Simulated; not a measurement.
# Mn2O8BaNi2, r2SCAN: a self-consistent calculation at fixed positions

Program: an electronic-structure code (development build), plane waves with its own PAW datasets. The cell is a known structure type with other elements put in, at an estimated volume. It was generated, and needn't be a real material.

## Input

Lengths are in Å, energies in eV and positions fractional. Keys for the starting density, mixing and convergence are left out.

```yaml
crystal:
  lattice:
    - [2.509711, 4.346935, 0.0]
    - [-2.509711, 4.346935, 0.0]
    - [0.0, -2.89796, 7.434144]
  atoms:
    - { symbol: Mn, position: [0.42458, 0.42458, 0.27374] }
    - { symbol: Mn, position: [0.57542, 0.57542, 0.72626] }
    - { symbol: O, position: [0.34994, 0.34994, 0.04982] }
    - { symbol: O, position: [0.65006, 0.65006, 0.95018] }
    - { symbol: Ba, position: [0.0, 0.0, 0.0] }
    - { symbol: O, position: [0.87865, 0.56535, 0.65895] }
    - { symbol: O, position: [0.21495, 0.87865, 0.65895] }
    - { symbol: O, position: [0.56535, 0.21495, 0.65895] }
    - { symbol: O, position: [0.12135, 0.43465, 0.34105] }
    - { symbol: O, position: [0.78505, 0.12135, 0.34105] }
    - { symbol: O, position: [0.43465, 0.78505, 0.34105] }
    - { symbol: Ni, position: [0.16957, 0.16957, 0.50871] }
    - { symbol: Ni, position: [0.83043, 0.83043, 0.49129] }
kpoints:
  mp_grid: { grid: [4, 4, 3], shift: [0.5, 0.5, 0.5] }
magnetization:
  spin_polarized: false
scf:
  occupations: { method: fermi_dirac }
  lower_state_search: "off"
hamiltonian:
  pseudopotentials: { kind: paw }
  xc: r2scan
basis:
  ecutwfc: 500
```

## Result

- Free energy: -30011.6654 eV per cell, -2308.5896 eV per atom (its zero depends on the PAW datasets)
- Energy extrapolated to zero smearing: -30011.4881 eV per cell
- Valence electrons: 124
- k-points at the start of the run: 24
- Spin: not polarised

Electrons near each atom are the smooth valence density's integral over a sphere (radii in Å: Mn 1.40, O 0.95, Ba 1.40, Ni 1.38). The spheres may overlap, only waves up to 11 Å⁻¹ are summed, and the values aren't ionic charges.

| Atom | Electrons |
|---|---|
| Mn 1 | 16.94 |
| Mn 2 | 16.94 |
| O 3 | 5.67 |
| O 4 | 5.67 |
| Ba 5 | 7.28 |
| O 6 | 5.69 |
| O 7 | 5.69 |
| O 8 | 5.69 |
| O 9 | 5.69 |
| O 10 | 5.69 |
| O 11 | 5.69 |
| Ni 12 | 17.74 |
| Ni 13 | 17.74 |

Long-wave Fourier components of the smooth valence density, as its integral over the cell times exp(-iG·r), in electrons:

| h k l | d, Å | Re | Im |
|---|---|---|---|
| 0 0 1 | 7.434 | -37.6 | 0.00 |
| 0 1 0 | 4.267 | -6.98 | 0.00 |
| 1 0 0 | 4.267 | -6.98 | 0.00 |
| 1 1 -1 | 4.267 | -6.98 | 0.00 |
| 0 1 -1 | 4.050 | 0.59 | 0.00 |
| 1 0 -1 | 4.050 | 0.59 | 0.00 |
| 1 1 0 | 4.050 | 0.59 | 0.00 |
| 0 0 2 | 3.717 | 7.83 | 0.00 |
| 0 1 1 | 3.428 | -24.0 | 0.00 |
| 1 0 1 | 3.428 | -24.0 | 0.00 |
| 1 1 -2 | 3.428 | -24.0 | 0.00 |
| 0 1 -2 | 3.113 | 33.3 | 0.00 |
| 1 0 -2 | 3.113 | 33.3 | 0.00 |
| 1 1 1 | 3.113 | 33.3 | 0.00 |

This state isn't known to be the ground state.
